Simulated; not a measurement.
# Sc8Ge8Au8, a composed functional: a self-consistent calculation at fixed positions

Program: an electronic-structure code (development build), plane waves with its own PAW datasets. The cell is disordered. It was generated, and needn't be a real material.

## Input

Lengths are in Å, energies in eV and positions fractional. Keys for the starting density, mixing and convergence are left out.

```yaml
crystal:
  lattice:
    - [7.015255, -0.914556, -0.304465]
    - [-1.402147, 8.098559, -0.236116]
    - [0.801526, 0.974746, 7.954186]
  atoms:
    - { symbol: Sc, position: [0.601561, 0.561168, 0.600453] }
    - { symbol: Sc, position: [0.767231, 0.309964, 0.788078] }
    - { symbol: Sc, position: [0.209466, 0.445494, 0.877999] }
    - { symbol: Sc, position: [0.856452, 0.129088, 0.454742] }
    - { symbol: Sc, position: [0.274159, 0.360126, 0.407154] }
    - { symbol: Sc, position: [0.023953, 0.679508, 0.686145] }
    - { symbol: Sc, position: [0.878508, 0.81091, 0.306472] }
    - { symbol: Sc, position: [0.890009, 0.54808, 0.058815] }
    - { symbol: Ge, position: [0.328536, 0.78934, 0.879788] }
    - { symbol: Ge, position: [0.019254, 0.546761, 0.388523] }
    - { symbol: Ge, position: [0.340662, 0.711475, 0.474814] }
    - { symbol: Ge, position: [0.233993, 0.051984, 0.294174] }
    - { symbol: Ge, position: [0.505656, 0.370734, 0.037609] }
    - { symbol: Ge, position: [0.054775, 0.157273, 0.085354] }
    - { symbol: Ge, position: [0.635036, 0.975198, 0.735531] }
    - { symbol: Ge, position: [0.213616, 0.771286, 0.166796] }
    - { symbol: Au, position: [0.116885, 0.149433, 0.70967] }
    - { symbol: Au, position: [0.668121, 0.367821, 0.34504] }
    - { symbol: Au, position: [0.344359, 0.991673, 0.576858] }
    - { symbol: Au, position: [0.497248, 0.654625, 0.21108] }
    - { symbol: Au, position: [0.638863, 0.708651, 0.903531] }
    - { symbol: Au, position: [0.577586, 0.106879, 0.168622] }
    - { symbol: Au, position: [0.999347, 0.893176, 0.93596] }
    - { symbol: Au, position: [0.387117, 0.101106, 0.898491] }
kpoints:
  mp_grid: { grid: [3, 3, 3], shift: [0.5, 0.0, 0.0] }
magnetization:
  spin_polarized: false
scf:
  occupations: { method: fermi_dirac, width: 0.0294 }
  lower_state_search: "off"
hamiltonian:
  pseudopotentials: { kind: paw }
  xc: { exchange: r2scan, correlation: pbe }
basis:
  ecutwfc: 500
```

## Result

- Free energy: -156835.9003 eV per cell, -6534.8292 eV per atom (its zero depends on the PAW datasets)
- Energy extrapolated to zero smearing: -156835.8822 eV per cell
- Valence electrons: 352
- k-points at the start of the run: 14
- Spin: not polarised

Electrons near each atom are the smooth valence density's integral over a sphere (radii in Å: Sc 1.40, Ge 1.40, Au 1.40). The spheres may overlap, only waves up to 11 Å⁻¹ are summed, and the values aren't ionic charges.

| Atom | Electrons |
|---|---|
| Sc 1 | 9.56 |
| Sc 2 | 9.53 |
| Sc 3 | 9.64 |
| Sc 4 | 9.51 |
| Sc 5 | 9.60 |
| Sc 6 | 9.70 |
| Sc 7 | 9.62 |
| Sc 8 | 9.73 |
| Ge 9 | 13.46 |
| Ge 10 | 13.36 |
| Ge 11 | 13.28 |
| Ge 12 | 13.37 |
| Ge 13 | 13.26 |
| Ge 14 | 13.06 |
| Ge 15 | 13.23 |
| Ge 16 | 13.38 |
| Au 17 | 18.13 |
| Au 18 | 18.12 |
| Au 19 | 18.13 |
| Au 20 | 18.13 |
| Au 21 | 18.20 |
| Au 22 | 18.05 |
| Au 23 | 18.21 |
| Au 24 | 18.29 |

Long-wave Fourier components of the smooth valence density, as the integral over the cell of the density times exp(-iG·r), in electrons:

| h k l | d, Å | Re | Im |
|---|---|---|---|
| 0 0 1 | 8.014 | 25.8 | -6.14 |
| 0 1 0 | 7.825 | 24.3 | 11.8 |
| 1 0 0 | 6.752 | -25.5 | -28.7 |
| 1 -1 0 | 6.091 | -4.06 | -32.6 |
| 0 1 1 | 5.869 | 8.39 | 33.9 |
| 0 1 -1 | 5.363 | 14.5 | -18.6 |
| 1 0 1 | 5.338 | -1.98 | 12.0 |
| 1 0 -1 | 5.005 | -13.5 | -1.86 |
| 1 -1 -1 | 4.875 | 33.6 | -16.6 |
| 1 -1 1 | 4.824 | 9.94 | -3.12 |
| 1 1 0 | 4.491 | 12.4 | -31.4 |
| 1 1 1 | 4.087 | 11.2 | -18.0 |
| 0 0 2 | 4.007 | -8.38 | 27.5 |
| 1 -2 0 | 3.934 | 13.1 | -1.96 |

This state isn't known to be the ground state.
